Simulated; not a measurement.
# FeO3La, PBE0: a self-consistent calculation at fixed positions

Program: an electronic-structure code (development build), plane waves with its own PAW datasets. The cell is strained, with displaced atoms. It was generated, and needn't be a real material.

## Input

Lengths are in Å, energies in eV and positions fractional. Keys for the starting density, mixing and convergence are left out.

```yaml
crystal:
  lattice:
    - [3.776777, 0.11922, -0.07192]
    - [0.11922, 4.043666, 0.089704]
    - [-0.07192, 0.089704, 3.942843]
  atoms:
    - { symbol: Fe, position: [0.521642, 0.497251, 0.504862], spin: 4.0 }
    - { symbol: O, position: [0.482354, 0.478864, 0.949102] }
    - { symbol: O, position: [0.95432, 0.474591, 0.509223] }
    - { symbol: O, position: [0.506684, 0.021808, 0.390409] }
    - { symbol: La, position: [0.082879, 0.974699, 0.00443] }
kpoints:
  mp_grid: { grid: [5, 5, 5], shift: [0, 0, 0] }
magnetization:
  spin_polarized: true
scf:
  occupations: { method: gaussian, width: 0.0585 }
hamiltonian:
  pseudopotentials: { kind: paw }
  xc: pbe0
basis:
  ecutwfc: 420
```

## Result

- Free energy: -12438.1297 eV per cell, -2487.6259 eV per atom (its zero depends on the PAW datasets)
- Energy extrapolated to zero smearing: -12438.1297 eV per cell
- Valence electrons: 45
- k-points at the start of the run: 63
- Spin: collinear
- Total spin moment of the cell: about 5.0 μB

Electrons near each atom are the smooth valence density's integral over a sphere (radii in Å: Fe 1.40, O 0.95, La 1.40). The spheres may overlap, only waves up to 11 Å⁻¹ are summed, and the values aren't ionic charges. The spin moments are the program's own, from other spheres that don't overlap.

| Atom | Electrons | Spin moment, μB |
|---|---|---|
| Fe 1 | 17.07 | 3.52 |
| O 2 | 5.82 | 0.22 |
| O 3 | 5.89 | 0.26 |
| O 4 | 5.78 | 0.18 |
| La 5 | 8.18 | 0.01 |

Long-wave Fourier components of the smooth valence density, as its integral over the cell times exp(-iG·r), in electrons:

| h k l | d, Å | Re | Im |
|---|---|---|---|
| 0 1 0 | 4.035 | -12.1 | -1.53 |
| 0 0 1 | 3.938 | -11.1 | -1.16 |
| 1 0 0 | 3.769 | -12.9 | 0.03 |
| 0 1 1 | 2.886 | 11.3 | -3.54 |
| 1 1 0 | 2.844 | 10.1 | -2.67 |
| 1 0 -1 | 2.778 | 8.60 | -6.27 |
| 0 1 -1 | 2.754 | 11.1 | 6.09 |
| 1 -1 0 | 2.673 | 8.68 | -4.65 |
| 1 0 1 | 2.671 | 8.49 | -3.61 |
| 1 1 1 | 2.309 | 2.47 | 5.75 |
| 1 1 -1 | 2.302 | 2.01 | -1.22 |
| 1 -1 -1 | 2.274 | 2.43 | -2.75 |
| 1 -1 1 | 2.153 | 1.58 | 4.10 |
| 0 2 0 | 2.017 | 18.8 | 1.68 |

This state isn't known to be the ground state. A hybrid can settle in a wrong state on a partly filled d or f shell, so these values are doubtful.
